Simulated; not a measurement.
# Ag2Tb2, r2SCAN +U: a self-consistent calculation at fixed positions

Program: an electronic-structure code (development build), plane waves with its own PAW datasets. The cell matches entry 1509553 of the Crystallography Open Database, at 1.033 times its volume per atom.

## Input

Lengths are in Å, energies in eV and positions fractional. Keys for the starting density, mixing and convergence are left out.

```yaml
crystal:
  lattice:
    - [3.65912154, 0.0, 3.65912154]
    - [0.0, 3.65912154, 0.0]
    - [3.65912154, 0.0, -3.65912154]
  atoms:
    - { symbol: Ag, position: [0.0, 0.0, 0.0], spin: 0.0 }
    - { symbol: Ag, position: [0.5, 0.0, 0.5], spin: 0.0 }
    - { symbol: Tb, position: [0.0, 0.5, 0.5], spin: 6.0 }
    - { symbol: Tb, position: [0.5, 0.5, 0.0], spin: -6.0 }
kpoints:
  mp_grid: { grid: [4, 5, 4], shift: [0.5, 0.5, 0.5] }
magnetization:
  spin_polarized: true
scf:
  occupations: { method: fermi_dirac }
hamiltonian:
  pseudopotentials: { kind: paw }
  xc: r2scan
  hubbard: { projectors: atomic, sites: [{ species: Tb, l: f, u_eff: 4.67 }] }
basis:
  ecutwfc: 500
```

## Result

- Free energy: -35122.5931 eV per cell, -8780.6483 eV per atom (its zero depends on the PAW datasets)
- Energy extrapolated to zero smearing: -35122.5487 eV per cell
- Valence electrons: 76
- k-points at the start of the run: 40 (the crystal's symmetry wasn't imposed)
- Spin: collinear
- Total spin moment of the cell: about 0.0 μB

Electrons near each atom are the smooth valence density's integral over a sphere (radii in Å: Ag 1.40, Tb 1.40). The spheres may overlap, only waves up to 11 Å⁻¹ are summed, and the values aren't ionic charges. The spin moments are the program's own, from other spheres that don't overlap.

| Atom | Electrons | Spin moment, μB |
|---|---|---|
| Ag 1 | 18.13 | 0.00 |
| Ag 2 | 18.13 | 0.00 |
| Tb 3 | 16.62 | 6.27 |
| Tb 4 | 16.62 | -6.27 |

Long-wave Fourier components of the smooth valence density, as its integral over the cell times exp(-iG·r), in electrons:

| h k l | d, Å | Re | Im |
|---|---|---|---|
| 0 1 0 | 3.659 | 2.57 | 0.00 |
| 1 0 1 | 3.659 | 2.52 | 0.00 |
| 1 0 -1 | 3.659 | 2.52 | 0.00 |
| 0 0 2 | 2.587 | 42.5 | 0.00 |
| 1 1 1 | 2.587 | 42.4 | 0.00 |
| 1 1 -1 | 2.587 | 42.4 | 0.00 |
| 1 -1 1 | 2.587 | 42.4 | 0.00 |
| 1 -1 -1 | 2.587 | 42.4 | 0.00 |
| 2 0 0 | 2.587 | 42.5 | 0.00 |
| 0 1 2 | 2.113 | 1.32 | 0.00 |
| 0 1 -2 | 2.113 | 1.32 | 0.00 |
| 2 1 0 | 2.113 | 1.29 | 0.00 |
| 2 -1 0 | 2.113 | 1.31 | 0.00 |
| 0 2 0 | 1.830 | 27.9 | 0.00 |

This state isn't known to be the ground state. An open f shell has many self-consistent states, and a run often ends in a higher one.
